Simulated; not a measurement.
# Ni5Tb, PBE: a self-consistent calculation at fixed positions

Program: an electronic-structure code (development build), plane waves with its own PAW datasets. The cell matches entry 1523789 of the Crystallography Open Database, at 0.979 times its volume per atom.

## Input

Lengths are in Å, energies in eV and positions fractional. Keys for the starting density, mixing and convergence are left out.

```yaml
crystal:
  lattice:
    - [4.85872147, 0.0, 0.0]
    - [-2.42936074, 4.20777789, 0.0]
    - [0.0, 0.0, 3.93741098]
  atoms:
    - { symbol: Ni, position: [0.5, 0.0, 0.5] }
    - { symbol: Ni, position: [0.5, 0.5, 0.5] }
    - { symbol: Ni, position: [0.0, 0.5, 0.5] }
    - { symbol: Ni, position: [0.3333, 0.6667, 0.0] }
    - { symbol: Ni, position: [0.6666, 0.3333, 0.0] }
    - { symbol: Tb, position: [0.0, 0.0, 0.0] }
kpoints:
  mp_grid: { grid: [4, 4, 5], shift: [0.0, 0.0, 0.5] }
magnetization:
  spin_polarized: true
scf:
  occupations: { method: fermi_dirac }
hamiltonian:
  pseudopotentials: { kind: paw }
  xc: pbe
basis:
  ecutwfc: 420
```

## Result

- Free energy: -39144.3966 eV per cell, -6524.0661 eV per atom (its zero depends on the PAW datasets)
- Energy extrapolated to zero smearing: -39144.2231 eV per cell
- Valence electrons: 109
- k-points at the start of the run: 21
- Spin: collinear
- Total spin moment of the cell: about 7.5 μB

Electrons near each atom are the smooth valence density's integral over a sphere (radii in Å: Ni 1.38, Tb 1.40). The spheres may overlap, only waves up to 11 Å⁻¹ are summed, and the values aren't ionic charges. The spin moments are the program's own, from other spheres that don't overlap.

| Atom | Electrons | Spin moment, μB |
|---|---|---|
| Ni 1 | 17.95 | 0.35 |
| Ni 2 | 17.95 | 0.35 |
| Ni 3 | 17.95 | 0.35 |
| Ni 4 | 17.95 | 0.33 |
| Ni 5 | 17.95 | 0.33 |
| Tb 6 | 16.78 | 5.91 |

Long-wave Fourier components of the smooth valence density, as its integral over the cell times exp(-iG·r), in electrons:

| h k l | d, Å | Re | Im |
|---|---|---|---|
| 0 1 0 | 4.208 | -16.7 | 0.00 |
| 1 0 0 | 4.208 | -16.7 | 0.00 |
| 1 -1 0 | 4.208 | -16.7 | 0.00 |
| 0 0 1 | 3.937 | -1.33 | 0.00 |
| 0 1 1 | 2.875 | 11.1 | 0.00 |
| 0 1 -1 | 2.875 | 11.1 | 0.00 |
| 1 0 1 | 2.875 | 11.1 | 0.00 |
| 1 0 -1 | 2.875 | 11.1 | 0.00 |
| 1 -1 1 | 2.875 | 11.1 | 0.00 |
| 1 -1 -1 | 2.875 | 11.1 | 0.00 |
| 1 1 0 | 2.429 | 21.5 | 0.01 |
| 1 -2 0 | 2.429 | 21.5 | 0.01 |
| 2 -1 0 | 2.429 | 21.5 | 0.02 |
| 0 2 0 | 2.104 | 29.8 | 0.00 |

This state isn't known to be the ground state. An open f shell has many self-consistent states, and a run often ends in a higher one.
